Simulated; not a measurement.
# O6CdV2, PBE: a self-consistent calculation at fixed positions

Program: an electronic-structure code (development build), plane waves with its own PAW datasets. The cell is a crystal's, with a point defect. It was generated, and needn't be a real material.

## Input

Lengths are in Å, energies in eV and positions fractional. Keys for the starting density, mixing and convergence are left out.

```yaml
crystal:
  lattice:
    - [-0.010735, 3.618231, 0.003916]
    - [4.733944, -1.823194, 0.003088]
    - [2.635195, -0.014969, -6.532427]
  atoms:
    - { symbol: O, position: [0.296907, 0.602674, 0.562371], spin: 1.01 }
    - { symbol: O, position: [0.694055, 0.378142, 0.44057], spin: 1.01 }
    - { symbol: Cd, position: [0.011165, 0.996594, 0.005917], spin: 1.01 }
    - { symbol: V, position: [0.179417, 0.367141, 0.3674], spin: 1.01 }
    - { symbol: V, position: [0.811208, 0.623071, 0.641023], spin: 1.01 }
    - { symbol: O, position: [0.332886, 0.663823, 0.119171], spin: 1.01 }
    - { symbol: O, position: [0.671848, 0.337697, 0.871961], spin: 1.01 }
    - { symbol: O, position: [0.021179, 0.056065, 0.300269], spin: 1.01 }
    - { symbol: O, position: [0.97125, 0.93736, 0.701496], spin: 1.01 }
kpoints:
  mp_grid: { grid: [5, 4, 3], shift: [0.5, 0.5, 0.0] }
magnetization:
  spin_polarized: true
scf:
  occupations: { method: fermi_dirac }
hamiltonian:
  pseudopotentials: { kind: paw }
  xc: pbe
total_charge: 1
basis:
  ecutwfc: 420
```

## Result

- Free energy: -17494.2117 eV per cell, -1943.8013 eV per atom (its zero depends on the PAW datasets)
- Valence electrons: 81
- Spin: collinear
- Total spin moment of the cell: about 0.6 μB

Electrons near each atom are the smooth valence density's integral over a sphere (radii in Å: O 0.95, Cd 1.40, V 1.40). The spheres may overlap, only waves up to 11 Å⁻¹ are summed, and the values aren't ionic charges. The spin moments are the program's own, from other spheres that don't overlap.

| Atom | Electrons | Spin moment, μB |
|---|---|---|
| O 1 | 5.67 | 0.07 |
| O 2 | 5.67 | 0.06 |
| Cd 3 | 18.51 | 0.03 |
| V 4 | 13.70 | -0.05 |
| V 5 | 13.98 | -0.03 |
| O 6 | 5.53 | 0.15 |
| O 7 | 5.61 | 0.06 |
| O 8 | 5.60 | 0.11 |
| O 9 | 5.60 | 0.08 |

Long-wave Fourier components of the smooth valence density, as its integral over the cell times exp(-iG·r), in electrons:

| h k l | d, Å | Re | Im |
|---|---|---|---|
| 0 0 1 | 6.535 | -2.77 | 0.07 |
| 0 1 1 | 4.502 | 15.0 | -0.06 |
| 0 1 0 | 4.387 | -1.41 | -0.32 |
| 1 -1 0 | 3.350 | 21.8 | -1.14 |
| 1 0 0 | 3.339 | 22.9 | -0.57 |
| 0 1 2 | 3.269 | 29.9 | -0.73 |
| 0 0 2 | 3.268 | 10.7 | -0.95 |
| 1 -1 -1 | 3.174 | -9.12 | -1.02 |
| 1 0 1 | 3.158 | -9.19 | -1.60 |
| 0 1 -1 | 3.140 | 30.8 | 2.68 |
| 1 -1 1 | 2.821 | 21.3 | -1.81 |
| 1 0 -1 | 2.818 | 20.1 | -0.20 |
| 1 -1 -2 | 2.529 | 4.97 | 0.93 |
| 1 0 2 | 2.518 | 4.49 | -2.43 |

This state isn't known to be the ground state.
